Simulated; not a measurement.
# Sn2Au2Mg2, a composed functional: a self-consistent calculation at fixed positions

Program: an electronic-structure code (development build), plane waves with its own PAW datasets. The cell is strained, with displaced atoms. It was generated, and needn't be a real material.

## Input

Lengths are in Å, energies in eV and positions fractional. Keys for the starting density, mixing and convergence are left out.

```yaml
crystal:
  lattice:
    - [-3.24472, 6.422707, 3.18553]
    - [3.177323, -0.018795, 3.155723]
    - [3.176313, 3.186043, -0.017784]
  atoms:
    - { symbol: Sn, position: [0.006849, 0.990294, 0.015319] }
    - { symbol: Sn, position: [0.505345, 0.468485, 0.990851] }
    - { symbol: Au, position: [0.127789, 0.380383, 0.241499] }
    - { symbol: Au, position: [0.622994, 0.837721, 0.304247] }
    - { symbol: Mg, position: [0.262417, 0.773786, 0.418858] }
    - { symbol: Mg, position: [0.765172, 0.275032, 0.487821] }
kpoints:
  mp_grid: { grid: [2, 3, 3], shift: [0, 0, 0] }
magnetization:
  spin_polarized: false
scf:
  occupations: { method: methfessel_paxton, width: 0.1616 }
hamiltonian:
  pseudopotentials: { kind: paw }
  xc:
    exchange: pbe
    correlation: pbe
    exx: { coeff: 0.218, omega: 0.324 }
basis:
  ecutwfc: 420
```

## Result

The hybrid ran on the mesh above. Its free energy and density were then corrected to a 3×5×5 mesh, by adding the change that a PBE run showed between the two meshes.

- Free energy: -42209.5415 eV per cell, -7034.9236 eV per atom (its zero depends on the PAW datasets)
- Valence electrons: 86
- k-points at the start of the run: 10
- Spin: not polarised

Electrons near each atom are the smooth valence density's integral over a sphere (radii in Å: Sn 1.40, Au 1.40, Mg 1.40). The spheres may overlap, only waves up to 11 Å⁻¹ are summed, and the values aren't ionic charges.

| Atom | Electrons |
|---|---|
| Sn 1 | 12.32 |
| Sn 2 | 12.36 |
| Au 3 | 18.10 |
| Au 4 | 18.10 |
| Mg 5 | 9.04 |
| Mg 6 | 9.01 |

Long-wave Fourier components of the smooth valence density, as its integral over the cell times exp(-iG·r), in electrons:

| h k l | d, Å | Re | Im |
|---|---|---|---|
| 1 0 0 | 7.416 | -0.22 | -0.50 |
| 1 0 1 | 3.852 | -0.48 | -6.39 |
| 0 1 1 | 3.828 | 2.40 | -3.51 |
| 0 1 0 | 3.825 | -2.80 | 1.06 |
| 2 0 0 | 3.708 | 3.75 | -26.2 |
| 1 -1 0 | 3.685 | 6.17 | 22.8 |
| 0 0 1 | 3.683 | 0.71 | -31.3 |
| 1 1 1 | 3.656 | 5.03 | 27.7 |
| 2 0 1 | 3.203 | 6.93 | 3.70 |
| 1 -1 -1 | 3.193 | 6.00 | -6.72 |
| 1 1 0 | 3.172 | 6.80 | -4.29 |
| 2 -1 0 | 2.945 | -1.50 | 2.82 |
| 1 0 -1 | 2.931 | 6.64 | -2.82 |
| 2 1 1 | 2.914 | -3.75 | -1.81 |

This state isn't known to be the ground state.
